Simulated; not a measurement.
# K5H5, PBEsol: a self-consistent calculation at fixed positions

Program: an electronic-structure code (development build), plane waves with its own PAW datasets. The cell is a slab in vacuum. It was generated, and needn't be a real material.

## Input

Lengths are in Å, energies in eV and positions fractional. Keys for the starting density, mixing and convergence are left out.

```yaml
crystal:
  lattice:
    - [3.998782, 0.0, 0.0]
    - [2.046267, 3.480733, 0.0]
    - [0.0, 0.0, 24.04876]
  atoms:
    - { symbol: K, position: [0.270351, 0.217684, 0.106249] }
    - { symbol: K, position: [0.541009, 0.554277, 0.236874] }
    - { symbol: K, position: [0.895486, 0.885127, 0.372289] }
    - { symbol: K, position: [0.328478, 0.170563, 0.518112] }
    - { symbol: K, position: [0.596107, 0.569263, 0.659192] }
    - { symbol: H, position: [0.593245, 0.570247, 0.034654] }
    - { symbol: H, position: [0.948671, 0.847161, 0.171556] }
    - { symbol: H, position: [0.328355, 0.281006, 0.308569] }
    - { symbol: H, position: [0.6058, 0.573171, 0.453499] }
    - { symbol: H, position: [0.918083, 0.854839, 0.585793] }
kpoints:
  mp_grid: { grid: [5, 5, 1], shift: [0.0, 0.0, 0.0] }
magnetization:
  spin_polarized: false
scf:
  occupations: { method: fermi_dirac, width: 0.0629 }
  lower_state_search: "off"
hamiltonian:
  pseudopotentials: { kind: paw }
  xc: pbesol
basis:
  ecutwfc: 420
```

## Result

- Free energy: -7658.1350 eV per cell, -765.8135 eV per atom (its zero depends on the PAW datasets)
- Energy extrapolated to zero smearing: -7658.1078 eV per cell
- Valence electrons: 50
- k-points at the start of the run: 13
- Spin: not polarised

Electrons near each atom are the smooth valence density's integral over a sphere (radii in Å: K 1.40, H 0.66). The spheres may overlap, only waves up to 11 Å⁻¹ are summed, and the values aren't ionic charges.

| Atom | Electrons |
|---|---|
| K 1 | 7.82 |
| K 2 | 7.85 |
| K 3 | 7.83 |
| K 4 | 7.84 |
| K 5 | 7.82 |
| H 6 | 0.51 |
| H 7 | 0.60 |
| H 8 | 0.60 |
| H 9 | 0.58 |
| H 10 | 0.58 |

Long-wave Fourier components of the smooth valence density, as its integral over the cell times exp(-iG·r), in electrons:

| h k l | d, Å | Re | Im |
|---|---|---|---|
| 0 0 1 | 24.049 | -12.8 | -14.1 |
| 0 0 2 | 12.024 | -0.86 | -11.7 |
| 0 0 3 | 8.016 | 1.08 | -0.79 |
| 0 0 4 | 6.012 | -4.98 | 0.13 |
| 0 0 5 | 4.810 | -6.28 | -2.92 |
| 0 0 6 | 4.008 | 2.57 | -5.71 |
| 1 1 0 | 3.487 | -2.21 | -2.05 |
| 0 1 0 | 3.481 | -3.00 | -1.16 |
| 1 1 1 | 3.451 | 4.68 | -2.13 |
| 1 1 -1 | 3.451 | -5.52 | -2.40 |
| 1 0 0 | 3.447 | -9.14 | -1.55 |
| 0 1 1 | 3.445 | -3.15 | -5.15 |
| 0 1 -1 | 3.445 | -1.83 | -1.09 |
| 0 0 7 | 3.436 | -14.0 | 17.7 |

This state isn't known to be the ground state.
